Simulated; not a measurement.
# Si8Ce4Mn4, a composed functional: a self-consistent calculation at fixed positions

Program: an electronic-structure code (development build), plane waves with its own PAW datasets. The cell is a slab in vacuum. It was generated, and needn't be a real material.

## Input

Lengths are in Å, energies in eV and positions fractional. Keys for the starting density, mixing and convergence are left out.

```yaml
crystal:
  lattice:
    - [4.210073, 0.0, 0.0]
    - [1.638719, -9.07656, 0.0]
    - [0.0, 0.0, 22.90924468]
  atoms:
    - { symbol: Si, position: [0.582309, 0.945079, 0.46597968] }
    - { symbol: Si, position: [0.484617, 0.008238, 0.62410548] }
    - { symbol: Si, position: [0.446615, 0.074279, 0.38208503] }
    - { symbol: Si, position: [0.442968, 0.101636, 0.5387962] }
    - { symbol: Ce, position: [0.907333, 0.211374, 0.45644253] }
    - { symbol: Ce, position: [0.930736, 0.248468, 0.62897075] }
    - { symbol: Ce, position: [0.124701, 0.792262, 0.37328012] }
    - { symbol: Ce, position: [0.162236, 0.817459, 0.54497211] }
    - { symbol: Si, position: [0.714805, 0.676481, 0.45864354] }
    - { symbol: Si, position: [0.700277, 0.679836, 0.6156813] }
    - { symbol: Si, position: [0.280497, 0.360095, 0.37102926] }
    - { symbol: Si, position: [0.343825, 0.358374, 0.53963501] }
    - { symbol: Mn, position: [0.271468, 0.51754, 0.46785239] }
    - { symbol: Mn, position: [0.266661, 0.543476, 0.6101302] }
    - { symbol: Mn, position: [0.758972, 0.529313, 0.3814121] }
    - { symbol: Mn, position: [0.700227, 0.53457, 0.55181235] }
kpoints:
  mp_grid: { grid: [4, 2, 1], shift: [0.0, 0.5, 0.0] }
magnetization:
  spin_polarized: false
scf:
  occupations: { method: fermi_dirac }
  lower_state_search: standard
hamiltonian:
  pseudopotentials: { kind: paw }
  xc: { exchange: r2scan, correlation: pbe }
efield:
  axis: 3
  dipole_correction: true
basis:
  ecutwfc: 500
```

## Result

- Free energy: -47077.1408 eV per cell, -2942.3213 eV per atom (its zero depends on the PAW datasets)
- Energy extrapolated to zero smearing: -47076.6840 eV per cell
- Valence electrons: 140
- k-points at the start of the run: 4
- Spin: not polarised

Electrons near each atom are the smooth valence density's integral over a sphere (radii in Å: Si 1.40, Ce 1.40, Mn 1.40). The spheres may overlap, only waves up to 11 Å⁻¹ are summed, and the values aren't ionic charges.

| Atom | Electrons |
|---|---|
| Si 1 | 3.77 |
| Si 2 | 3.41 |
| Si 3 | 3.34 |
| Si 4 | 3.95 |
| Ce 5 | 9.33 |
| Ce 6 | 9.27 |
| Ce 7 | 9.24 |
| Ce 8 | 9.37 |
| Si 9 | 3.72 |
| Si 10 | 3.86 |
| Si 11 | 3.14 |
| Si 12 | 3.88 |
| Mn 13 | 14.61 |
| Mn 14 | 14.72 |
| Mn 15 | 14.42 |
| Mn 16 | 15.11 |

Long-wave Fourier components of the smooth valence density, as the integral over the cell of the density times exp(-iG·r), in electrons:

| h k l | d, Å | Re | Im |
|---|---|---|---|
| 0 0 1 | 22.909 | -117 | 1.34 |
| 0 0 2 | 11.455 | 60.7 | -3.20 |
| 0 1 0 | 9.077 | -41.1 | 8.39 |
| 0 1 1 | 8.438 | 39.9 | -8.63 |
| 0 1 -1 | 8.438 | 30.1 | -5.99 |
| 0 0 3 | 7.636 | -3.80 | 5.26 |
| 0 1 2 | 7.114 | -24.0 | 7.43 |
| 0 1 -2 | 7.114 | -15.3 | 1.24 |
| 0 1 3 | 5.843 | -0.83 | -5.16 |
| 0 1 -3 | 5.843 | 4.38 | 4.56 |
| 0 0 4 | 5.727 | -27.8 | -6.29 |
| 0 1 4 | 4.844 | 22.8 | 2.07 |
| 0 1 -4 | 4.844 | -0.75 | -8.66 |
| 0 0 5 | 4.582 | 28.0 | 5.10 |

This state isn't known to be the ground state. Spin polarisation was switched off, and a magnetic state may lie much lower.
